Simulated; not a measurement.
# Si2Fe2Er2, PBE: a self-consistent calculation at fixed positions

Program: an electronic-structure code (development build), plane waves with its own PAW datasets. The cell is a known structure type with other elements put in, at an estimated volume. It was generated, and needn't be a real material.

## Input

Lengths are in Å, energies in eV and positions fractional. Keys for the starting density, mixing and convergence are left out.

```yaml
crystal:
  lattice:
    - [4.116623, 0.0, 0.0]
    - [-2.058311, 3.565101, 0.0]
    - [0.0, 0.0, 7.277121]
  atoms:
    - { symbol: Si, position: [0.3333, 0.6667, 0.75] }
    - { symbol: Si, position: [0.6666, 0.3333, 0.25] }
    - { symbol: Fe, position: [0.3333, 0.6667, 0.25] }
    - { symbol: Fe, position: [0.6666, 0.3333, 0.75] }
    - { symbol: Er, position: [0.0, 0.0, 0.0] }
    - { symbol: Er, position: [0.0, 0.0, 0.5] }
kpoints:
  mp_grid: { grid: [5, 5, 3], shift: [0.0, 0.0, 0.5] }
magnetization:
  spin_polarized: false
scf:
  occupations: { method: fermi_dirac }
  lower_state_search: "off"
hamiltonian:
  pseudopotentials: { kind: paw }
  xc: pbe
basis:
  ecutwfc: 420
```

## Result

- Free energy: -34406.7969 eV per cell, -5734.4661 eV per atom (its zero depends on the PAW datasets)
- Energy extrapolated to zero smearing: -34406.2117 eV per cell
- Valence electrons: 84
- k-points at the start of the run: 18
- Spin: not polarised

Electrons near each atom are the smooth valence density's integral over a sphere (radii in Å: Si 1.40, Fe 1.40, Er 1.40). The spheres may overlap, only waves up to 11 Å⁻¹ are summed, and the values aren't ionic charges.

| Atom | Electrons |
|---|---|
| Si 1 | 3.54 |
| Si 2 | 3.54 |
| Fe 3 | 15.83 |
| Fe 4 | 15.83 |
| Er 5 | 20.08 |
| Er 6 | 20.08 |

Long-wave Fourier components of the smooth valence density, as the integral over the cell of the density times exp(-iG·r), in electrons:

| h k l | d, Å | Re | Im |
|---|---|---|---|
| 0 0 2 | 3.639 | 3.69 | 0.00 |
| 0 1 0 | 3.565 | 18.0 | 0.00 |
| 1 0 0 | 3.565 | 18.0 | 0.00 |
| 1 -1 0 | 3.565 | 18.0 | 0.00 |
| 0 1 1 | 3.201 | 18.4 | 0.00 |
| 0 1 -1 | 3.201 | -18.4 | 0.00 |
| 1 0 1 | 3.201 | -18.4 | -0.01 |
| 1 0 -1 | 3.201 | 18.4 | 0.01 |
| 1 -1 1 | 3.201 | 18.4 | 0.01 |
| 1 -1 -1 | 3.201 | -18.4 | -0.01 |
| 0 1 2 | 2.546 | 36.7 | 0.00 |
| 0 1 -2 | 2.546 | 36.7 | 0.00 |
| 1 0 2 | 2.546 | 36.7 | 0.00 |
| 1 0 -2 | 2.546 | 36.7 | 0.00 |

This state isn't known to be the ground state. Spin polarisation was switched off, and a magnetic state may lie much lower.
